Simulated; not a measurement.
# Bi2Rb2F12, r2SCAN: a self-consistent calculation at fixed positions

Program: an electronic-structure code (development build), plane waves with its own PAW datasets. The cell is a known structure type with other elements put in, at an estimated volume, with no exact symmetry. It was generated, and needn't be a real material.

## Input

Lengths are in Å, energies in eV and positions fractional. Keys for the starting density, mixing and convergence are left out.

```yaml
crystal:
  lattice:
    - [5.29969202, 0.00242914, -0.04964012]
    - [0.00242914, 5.25765375, 0.15502841]
    - [-0.09525019, 0.2974737, 10.44136211]
  atoms:
    - { symbol: Bi, position: [0.950529, 0.026252, 0.251548] }
    - { symbol: Bi, position: [0.02254, 0.994353, 0.759907] }
    - { symbol: Rb, position: [0.528753, 0.504439, 0.002402] }
    - { symbol: Rb, position: [0.466198, 0.535577, 0.51666] }
    - { symbol: F, position: [0.264645, 0.703926, 0.25764] }
    - { symbol: F, position: [0.719959, 0.699307, 0.721299] }
    - { symbol: F, position: [0.691305, 0.295693, 0.242355] }
    - { symbol: F, position: [0.249648, 0.28552, 0.750889] }
    - { symbol: F, position: [0.306391, 0.132639, 0.116675] }
    - { symbol: F, position: [0.098342, 0.755067, 0.885175] }
    - { symbol: F, position: [0.715072, 0.846057, 0.095566] }
    - { symbol: F, position: [0.905702, 0.264844, 0.889688] }
    - { symbol: F, position: [0.763115, 0.081151, 0.616029] }
    - { symbol: F, position: [0.881261, 0.747374, 0.390826] }
    - { symbol: F, position: [0.303429, 0.87386, 0.615396] }
    - { symbol: F, position: [0.11112, 0.32782, 0.397073] }
kpoints:
  mp_grid: { grid: [4, 4, 2], shift: [0.0, 0.5, 0.5] }
magnetization:
  spin_polarized: false
scf:
  occupations: { method: fermi_dirac }
  lower_state_search: "off"
hamiltonian:
  pseudopotentials: { kind: paw }
  xc: r2scan
basis:
  ecutwfc: 500
```

## Result

- Free energy: -41091.4408 eV per cell, -2568.2150 eV per atom (its zero depends on the PAW datasets)
- Energy extrapolated to zero smearing: -41091.3884 eV per cell
- Valence electrons: 132
- k-points at the start of the run: 16
- Spin: not polarised

Electrons near each atom are the smooth valence density's integral over a sphere (radii in Å: Bi 1.40, Rb 1.40, F 0.96). The spheres may overlap, only waves up to 11 Å⁻¹ are summed, and the values aren't ionic charges.

| Atom | Electrons |
|---|---|
| Bi 1 | 12.58 |
| Bi 2 | 13.22 |
| Rb 3 | 7.52 |
| Rb 4 | 7.53 |
| F 5 | 6.57 |
| F 6 | 6.63 |
| F 7 | 6.70 |
| F 8 | 6.73 |
| F 9 | 6.59 |
| F 10 | 6.82 |
| F 11 | 6.64 |
| F 12 | 6.68 |
| F 13 | 6.66 |
| F 14 | 6.67 |
| F 15 | 6.66 |
| F 16 | 6.58 |

Long-wave Fourier components of the smooth valence density, as its integral over the cell times exp(-iG·r), in electrons:

| h k l | d, Å | Re | Im |
|---|---|---|---|
| 0 0 1 | 10.427 | -0.35 | 1.69 |
| 1 0 0 | 5.299 | 20.0 | 1.78 |
| 0 1 0 | 5.251 | 16.8 | 2.82 |
| 0 0 2 | 5.213 | -25.3 | -2.34 |
| 0 1 1 | 4.803 | -1.02 | -0.57 |
| 1 0 -1 | 4.760 | -4.86 | -1.53 |
| 1 0 1 | 4.689 | 3.68 | 5.82 |
| 0 1 -1 | 4.584 | 4.16 | -6.87 |
| 0 1 2 | 3.812 | -18.6 | -13.0 |
| 1 0 -2 | 3.751 | -24.9 | -25.9 |
| 1 1 0 | 3.733 | 21.2 | 0.32 |
| 1 -1 0 | 3.727 | 26.0 | 6.17 |
| 1 0 2 | 3.682 | -18.2 | 27.0 |
| 0 1 -2 | 3.597 | -21.5 | 20.3 |

This state isn't known to be the ground state.
